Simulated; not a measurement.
# Ba2CaOsAs6, PBE0: a self-consistent calculation at fixed positions

Program: an electronic-structure code (development build), plane waves with its own PAW datasets. The cell is a known structure type with other elements put in, at an estimated volume. It was generated, and needn't be a real material.

## Input

Lengths are in Å, energies in eV and positions fractional. Keys for the starting density, mixing and convergence are left out.

```yaml
crystal:
  lattice:
    - [0.0, 4.886891, 4.886891]
    - [4.886891, 0.0, 4.886891]
    - [4.886891, 4.886891, 0.0]
  atoms:
    - { symbol: Ba, position: [0.25, 0.25, 0.25] }
    - { symbol: Ba, position: [0.75, 0.75, 0.75] }
    - { symbol: Ca, position: [0.5, 0.5, 0.5] }
    - { symbol: Os, position: [0.0, 0.0, 0.0] }
    - { symbol: As, position: [0.767, 0.233, 0.233] }
    - { symbol: As, position: [0.233, 0.767, 0.233] }
    - { symbol: As, position: [0.233, 0.767, 0.767] }
    - { symbol: As, position: [0.767, 0.233, 0.767] }
    - { symbol: As, position: [0.233, 0.233, 0.767] }
    - { symbol: As, position: [0.767, 0.767, 0.233] }
kpoints:
  mp_grid: { grid: [2, 2, 2], shift: [0, 0, 0] }
magnetization:
  spin_polarized: false
scf:
  occupations: { method: fermi_dirac }
hamiltonian:
  pseudopotentials: { kind: paw }
  xc: pbe0
basis:
  ecutwfc: 420
```

## Result

The hybrid ran on the mesh above. Its free energy and density were then corrected to a 3×3×3 mesh, by adding the change that a PBE run showed between the two meshes.

- Free energy: -54251.6721 eV per cell, -5425.1672 eV per atom (its zero depends on the PAW datasets)
- Valence electrons: 136
- k-points at the start of the run: 3
- Spin: not polarised

Electrons near each atom are the smooth valence density's integral over a sphere (radii in Å: Ba 1.40, Ca 1.40, Os 1.40, As 1.40). The spheres may overlap, only waves up to 11 Å⁻¹ are summed, and the values aren't ionic charges.

| Atom | Electrons |
|---|---|
| Ba 1 | 7.35 |
| Ba 2 | 7.35 |
| Ca 3 | 8.98 |
| Os 4 | 15.89 |
| As 5 | 14.20 |
| As 6 | 14.20 |
| As 7 | 14.20 |
| As 8 | 14.20 |
| As 9 | 14.20 |
| As 10 | 14.20 |

Long-wave Fourier components of the smooth valence density, as its integral over the cell times exp(-iG·r), in electrons:

| h k l | d, Å | Re | Im |
|---|---|---|---|
| 0 1 0 | 5.643 | 13.6 | 0.00 |
| 1 0 0 | 5.643 | 13.6 | 0.00 |
| 0 0 1 | 5.643 | 13.6 | 0.00 |
| 1 1 1 | 5.643 | 13.6 | 0.00 |
| 0 1 1 | 4.887 | 33.7 | 0.00 |
| 1 0 1 | 4.887 | 33.7 | 0.00 |
| 1 1 0 | 4.887 | 33.7 | 0.00 |
| 1 2 1 | 3.456 | 4.28 | 0.00 |
| 1 -1 0 | 3.456 | 4.28 | 0.00 |
| 2 1 1 | 3.456 | 4.28 | 0.00 |
| 0 1 -1 | 3.456 | 4.28 | 0.00 |
| 1 0 -1 | 3.456 | 4.28 | 0.00 |
| 1 1 2 | 3.456 | 4.28 | 0.00 |
| 0 2 1 | 2.947 | 1.50 | 0.00 |

This state isn't known to be the ground state.
